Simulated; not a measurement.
# Ca6As6, r2SCAN: a self-consistent calculation at fixed positions

Program: an electronic-structure code (development build), plane waves with its own PAW datasets. The cell is strained, with displaced atoms. It was generated, and needn't be a real material.

## Input

Lengths are in Å, energies in eV and positions fractional. Keys for the starting density, mixing and convergence are left out.

```yaml
crystal:
  lattice:
    - [7.715036, -0.052404, 0.064175]
    - [-3.902901, 7.076852, -0.121666]
    - [0.048356, -0.077939, 5.962979]
  atoms:
    - { symbol: Ca, position: [0.630476, 0.993988, 0.502748] }
    - { symbol: Ca, position: [0.36704, 0.360991, 0.508097] }
    - { symbol: Ca, position: [0.995722, 0.6651, 0.468927] }
    - { symbol: As, position: [0.991215, 0.999096, 0.284528] }
    - { symbol: As, position: [0.011672, 0.000407, 0.704654] }
    - { symbol: As, position: [0.325755, 0.662023, 0.208085] }
    - { symbol: As, position: [0.335643, 0.670566, 0.771881] }
    - { symbol: As, position: [0.673181, 0.351003, 0.208985] }
    - { symbol: As, position: [0.666662, 0.324187, 0.804691] }
    - { symbol: Ca, position: [0.322496, 0.024438, 0.003647] }
    - { symbol: Ca, position: [0.714249, 0.705939, 0.002442] }
    - { symbol: Ca, position: [0.000879, 0.316571, 0.00354] }
kpoints:
  mp_grid: { grid: [3, 3, 3], shift: [0.5, 0.5, 0.5] }
magnetization:
  spin_polarized: false
scf:
  occupations: { method: fermi_dirac }
  lower_state_search: "off"
hamiltonian:
  pseudopotentials: { kind: paw }
  xc: r2scan
basis:
  ecutwfc: 500
```

## Result

- Free energy: -40132.2043 eV per cell, -3344.3504 eV per atom (its zero depends on the PAW datasets)
- Energy extrapolated to zero smearing: -40132.1892 eV per cell
- Valence electrons: 150
- k-points at the start of the run: 14
- Spin: not polarised

Electrons near each atom are the smooth valence density's integral over a sphere (radii in Å: Ca 1.40, As 1.40). The spheres may overlap, only waves up to 11 Å⁻¹ are summed, and the values aren't ionic charges.

| Atom | Electrons |
|---|---|
| Ca 1 | 8.38 |
| Ca 2 | 8.39 |
| Ca 3 | 8.41 |
| As 4 | 14.20 |
| As 5 | 14.17 |
| As 6 | 14.11 |
| As 7 | 14.08 |
| As 8 | 14.24 |
| As 9 | 14.22 |
| Ca 10 | 8.46 |
| Ca 11 | 8.45 |
| Ca 12 | 8.45 |

Long-wave Fourier components of the smooth valence density, as the integral over the cell of the density times exp(-iG·r), in electrons:

| h k l | d, Å | Re | Im |
|---|---|---|---|
| 0 1 0 | 7.048 | 0.69 | 0.73 |
| 1 -1 0 | 6.804 | 1.13 | -2.63 |
| 1 0 0 | 6.730 | 0.70 | 0.54 |
| 0 0 1 | 5.961 | 6.85 | -1.73 |
| 0 1 -1 | 4.610 | -11.0 | -6.41 |
| 1 -1 1 | 4.544 | -10.5 | -2.14 |
| 0 1 1 | 4.495 | -7.40 | -1.04 |
| 1 0 1 | 4.467 | -4.74 | -0.54 |
| 1 0 -1 | 4.458 | -9.05 | 5.74 |
| 1 -1 -1 | 4.426 | -7.95 | -1.13 |
| 1 -2 0 | 4.036 | 51.3 | -0.96 |
| 1 1 0 | 3.990 | 48.7 | 1.39 |
| 2 -1 0 | 3.857 | 52.4 | -0.07 |
| 0 2 0 | 3.524 | -0.18 | 1.04 |

This state isn't known to be the ground state.
